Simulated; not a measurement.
# Sc6Ag6Sn6, r2SCAN: a self-consistent calculation at fixed positions

Program: an electronic-structure code (development build), plane waves with its own PAW datasets. The cell is disordered. It was generated, and needn't be a real material.

## Input

Lengths are in Å, energies in eV and positions fractional. Keys for the starting density, mixing and convergence are left out.

```yaml
crystal:
  lattice:
    - [7.164532, 1.690627, 0.860062]
    - [-1.000798, 7.227016, -0.490187]
    - [-1.222719, 0.248251, 7.393286]
  atoms:
    - { symbol: Sc, position: [0.104597, 0.149763, 0.949911] }
    - { symbol: Sc, position: [0.791854, 0.32129, 0.335754] }
    - { symbol: Sc, position: [0.55854, 0.672644, 0.415788] }
    - { symbol: Sc, position: [0.446737, 0.222349, 0.153922] }
    - { symbol: Sc, position: [0.461352, 0.418806, 0.728333] }
    - { symbol: Sc, position: [0.160867, 0.61435, 0.480508] }
    - { symbol: Ag, position: [0.712147, 0.742149, 0.766409] }
    - { symbol: Ag, position: [0.322842, 0.596463, 0.053904] }
    - { symbol: Ag, position: [0.264904, 0.950746, 0.650824] }
    - { symbol: Ag, position: [0.872307, 0.36856, 0.707867] }
    - { symbol: Ag, position: [0.903106, 0.951605, 0.548932] }
    - { symbol: Ag, position: [0.932317, 0.610299, 0.144193] }
    - { symbol: Sn, position: [0.263875, 0.905661, 0.257711] }
    - { symbol: Sn, position: [0.572738, 0.849139, 0.079933] }
    - { symbol: Sn, position: [0.55186, 0.095506, 0.509198] }
    - { symbol: Sn, position: [0.168558, 0.22743, 0.414079] }
    - { symbol: Sn, position: [0.689494, 0.109536, 0.870517] }
    - { symbol: Sn, position: [0.888826, 0.973185, 0.187014] }
kpoints:
  mp_grid: { grid: [3, 3, 3], shift: [0.5, 0.0, 0.5] }
magnetization:
  spin_polarized: false
scf:
  occupations: { method: gaussian, width: 0.0949 }
  lower_state_search: "off"
hamiltonian:
  pseudopotentials: { kind: paw }
  xc: r2scan
basis:
  ecutwfc: 500
```

## Result

- Free energy: -94694.0703 eV per cell, -5260.7817 eV per atom (its zero depends on the PAW datasets)
- Energy extrapolated to zero smearing: -94694.0363 eV per cell
- Valence electrons: 264
- k-points at the start of the run: 14
- Spin: not polarised

Electrons near each atom are the smooth valence density's integral over a sphere (radii in Å: Sc 1.40, Ag 1.40, Sn 1.40). The spheres may overlap, only waves up to 11 Å⁻¹ are summed, and the values aren't ionic charges.

| Atom | Electrons |
|---|---|
| Sc 1 | 9.42 |
| Sc 2 | 9.59 |
| Sc 3 | 9.50 |
| Sc 4 | 9.68 |
| Sc 5 | 9.42 |
| Sc 6 | 9.44 |
| Ag 7 | 18.14 |
| Ag 8 | 18.11 |
| Ag 9 | 18.19 |
| Ag 10 | 18.09 |
| Ag 11 | 18.19 |
| Ag 12 | 18.07 |
| Sn 13 | 12.64 |
| Sn 14 | 12.62 |
| Sn 15 | 12.52 |
| Sn 16 | 12.47 |
| Sn 17 | 12.50 |
| Sn 18 | 12.58 |

Long-wave Fourier components of the smooth valence density, as the integral over the cell of the density times exp(-iG·r), in electrons:

| h k l | d, Å | Re | Im |
|---|---|---|---|
| 0 0 1 | 7.493 | -11.5 | -2.27 |
| 1 0 0 | 7.380 | 3.54 | 12.8 |
| 0 1 0 | 7.285 | 27.4 | 12.3 |
| 1 1 0 | 5.420 | -1.28 | -6.25 |
| 1 0 -1 | 5.352 | 11.3 | 9.17 |
| 0 1 -1 | 5.245 | -28.4 | 10.4 |
| 0 1 1 | 5.202 | -7.29 | 15.0 |
| 1 0 1 | 5.168 | -33.1 | -2.72 |
| 1 -1 0 | 4.977 | -2.32 | 7.36 |
| 1 1 -1 | 4.459 | -21.6 | 9.52 |
| 1 1 1 | 4.327 | 5.79 | 12.3 |
| 1 -1 -1 | 4.181 | 2.01 | 9.72 |
| 1 -1 1 | 4.112 | -2.18 | 22.0 |
| 0 0 2 | 3.746 | -5.77 | -36.3 |

This state isn't known to be the ground state.
